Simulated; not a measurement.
# GeBH3, r2SCAN: a self-consistent calculation at fixed positions

Program: an electronic-structure code (development build), plane waves with its own PAW datasets. The system is an isolated atom, molecule or cluster in a periodic box.

## Input

Lengths are in Å, energies in eV and positions fractional. Keys for the starting density, mixing and convergence are left out.

```yaml
crystal:
  lattice:
    - [13.171344, 0.0, 0.0]
    - [0.0, 14.071484, 0.0]
    - [0.0, 0.0, 15.516381]
  atoms:
    - { symbol: Ge, position: [0.514164309, 0.505525428, 0.568792779] }
    - { symbol: B, position: [0.526274306, 0.517251307, 0.455321944] }
    - { symbol: H, position: [0.449281247, 0.579458876, 0.618619978] }
    - { symbol: H, position: [0.550718753, 0.420541124, 0.613297474] }
    - { symbol: H, position: [0.53668374, 0.530519101, 0.381380022] }
kpoints:
  mp_grid: { grid: [1, 1, 1], shift: [0.0, 0.0, 0.0] }
magnetization:
  spin_polarized: false
scf:
  occupations: { method: fermi_dirac, width: 0.019 }
  lower_state_search: "off"
hamiltonian:
  pseudopotentials: { kind: paw }
  xc: r2scan
basis:
  ecutwfc: 500
```

## Result

- Free energy: -4502.9078 eV per cell, -900.5816 eV per atom (its zero depends on the PAW datasets)
- Energy extrapolated to zero smearing: -4502.9078 eV per cell
- Valence electrons: 20
- k-points at the start of the run: 1
- Spin: not polarised

Electrons near each atom are the smooth valence density's integral over a sphere (radii in Å: Ge 1.40, B 1.15, H 0.66). The spheres may overlap, only waves up to 11 Å⁻¹ are summed, and the values aren't ionic charges.

| Atom | Electrons |
|---|---|
| Ge 1 | 13.65 |
| B 2 | 2.90 |
| H 3 | 0.65 |
| H 4 | 0.71 |
| H 5 | 0.79 |

Long-wave Fourier components of the smooth valence density, as its integral over the cell times exp(-iG·r), in electrons:

| h k l | d, Å | Re | Im |
|---|---|---|---|
| 0 0 1 | 15.516 | -17.5 | 5.60 |
| 0 1 0 | 14.072 | -19.3 | 0.98 |
| 1 0 0 | 13.171 | -19.2 | 1.90 |
| 0 1 1 | 10.424 | 16.9 | -6.20 |
| 0 1 -1 | 10.424 | 16.9 | 4.51 |
| 1 0 1 | 10.041 | 16.6 | -7.11 |
| 1 0 -1 | 10.041 | 17.1 | 3.74 |
| 1 1 0 | 9.616 | 18.6 | -2.76 |
| 1 -1 0 | 9.616 | 18.4 | -0.91 |
| 1 1 1 | 8.174 | -16.0 | 7.84 |
| 1 1 -1 | 8.174 | -16.5 | -2.98 |
| 1 -1 1 | 8.174 | -16.0 | 5.81 |
| 1 -1 -1 | 8.174 | -16.4 | -4.15 |
| 0 0 2 | 7.758 | 11.1 | -9.49 |

This state isn't known to be the ground state.
